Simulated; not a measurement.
# Zn8Se4N4, r2SCAN: a self-consistent calculation at fixed positions

Program: an electronic-structure code (development build), plane waves with its own PAW datasets. The cell is a known structure type with other elements put in, at an estimated volume. It was generated, and needn't be a real material.

## Input

Lengths are in Å, energies in eV and positions fractional. Keys for the starting density, mixing and convergence are left out.

```yaml
crystal:
  lattice:
    - [6.073167, 0.0, 0.0]
    - [0.0, 7.317093, 0.0]
    - [0.0, 0.0, 5.878216]
  atoms:
    - { symbol: Zn, position: [0.37743, 0.32463, 0.67579] }
    - { symbol: Zn, position: [0.62257, 0.67537, 0.17579] }
    - { symbol: Zn, position: [0.12257, 0.82463, 0.17579] }
    - { symbol: Zn, position: [0.87743, 0.17537, 0.67579] }
    - { symbol: Zn, position: [0.02889, 0.44746, 0.32418] }
    - { symbol: Zn, position: [0.97111, 0.55254, 0.82418] }
    - { symbol: Zn, position: [0.47111, 0.94746, 0.82418] }
    - { symbol: Zn, position: [0.52889, 0.05254, 0.32418] }
    - { symbol: Se, position: [0.5814, 0.6222, 0.6244] }
    - { symbol: Se, position: [0.4186, 0.3778, 0.1244] }
    - { symbol: Se, position: [0.9186, 0.1222, 0.1244] }
    - { symbol: Se, position: [0.0814, 0.8778, 0.6244] }
    - { symbol: "N", position: [0.0762, 0.3734, 0.6245] }
    - { symbol: "N", position: [0.9238, 0.6266, 0.1245] }
    - { symbol: "N", position: [0.4238, 0.8734, 0.1245] }
    - { symbol: "N", position: [0.5762, 0.1266, 0.6245] }
kpoints:
  mp_grid: { grid: [3, 3, 3], shift: [0.5, 0.0, 0.0] }
magnetization:
  spin_polarized: false
scf:
  occupations: { method: methfessel_paxton, width: 0.0527 }
  lower_state_search: "off"
hamiltonian:
  pseudopotentials: { kind: paw }
  xc: r2scan
basis:
  ecutwfc: 500
```

## Result

- Free energy: -50058.5183 eV per cell, -3128.6574 eV per atom (its zero depends on the PAW datasets)
- Energy extrapolated to zero smearing: -50058.5157 eV per cell
- Valence electrons: 180
- k-points at the start of the run: 8
- Spin: not polarised

Electrons near each atom are the smooth valence density's integral over a sphere (radii in Å: Zn 1.40, Se 1.40, N 1.02). The spheres may overlap, only waves up to 11 Å⁻¹ are summed, and the values aren't ionic charges.

| Atom | Electrons |
|---|---|
| Zn 1 | 11.81 |
| Zn 2 | 11.81 |
| Zn 3 | 11.81 |
| Zn 4 | 11.81 |
| Zn 5 | 11.84 |
| Zn 6 | 11.84 |
| Zn 7 | 11.84 |
| Zn 8 | 11.84 |
| Se 9 | 14.96 |
| Se 10 | 14.96 |
| Se 11 | 14.96 |
| Se 12 | 14.96 |
| N 13 | 5.02 |
| N 14 | 5.02 |
| N 15 | 5.02 |
| N 16 | 5.02 |

Long-wave Fourier components of the smooth valence density, as its integral over the cell times exp(-iG·r), in electrons:

| h k l | d, Å | Re | Im |
|---|---|---|---|
| 1 1 0 | 4.673 | -1.50 | 0.00 |
| 1 -1 0 | 4.673 | -1.50 | 0.00 |
| 0 1 1 | 4.583 | 2.93 | 4.33 |
| 0 1 -1 | 4.583 | -2.93 | 4.33 |
| 0 2 0 | 3.659 | 8.69 | 0.00 |
| 1 1 1 | 3.658 | 3.74 | 0.50 |
| 1 1 -1 | 3.658 | -3.74 | 0.50 |
| 1 -1 1 | 3.658 | 3.74 | 0.50 |
| 1 -1 -1 | 3.658 | -3.74 | 0.50 |
| 1 2 0 | 3.134 | 51.7 | 0.00 |
| 1 -2 0 | 3.134 | -51.7 | 0.00 |
| 2 0 0 | 3.037 | 63.7 | 0.00 |
| 0 0 2 | 2.939 | -39.2 | -56.7 |
| 2 1 0 | 2.805 | 42.0 | 0.00 |

This state isn't known to be the ground state.
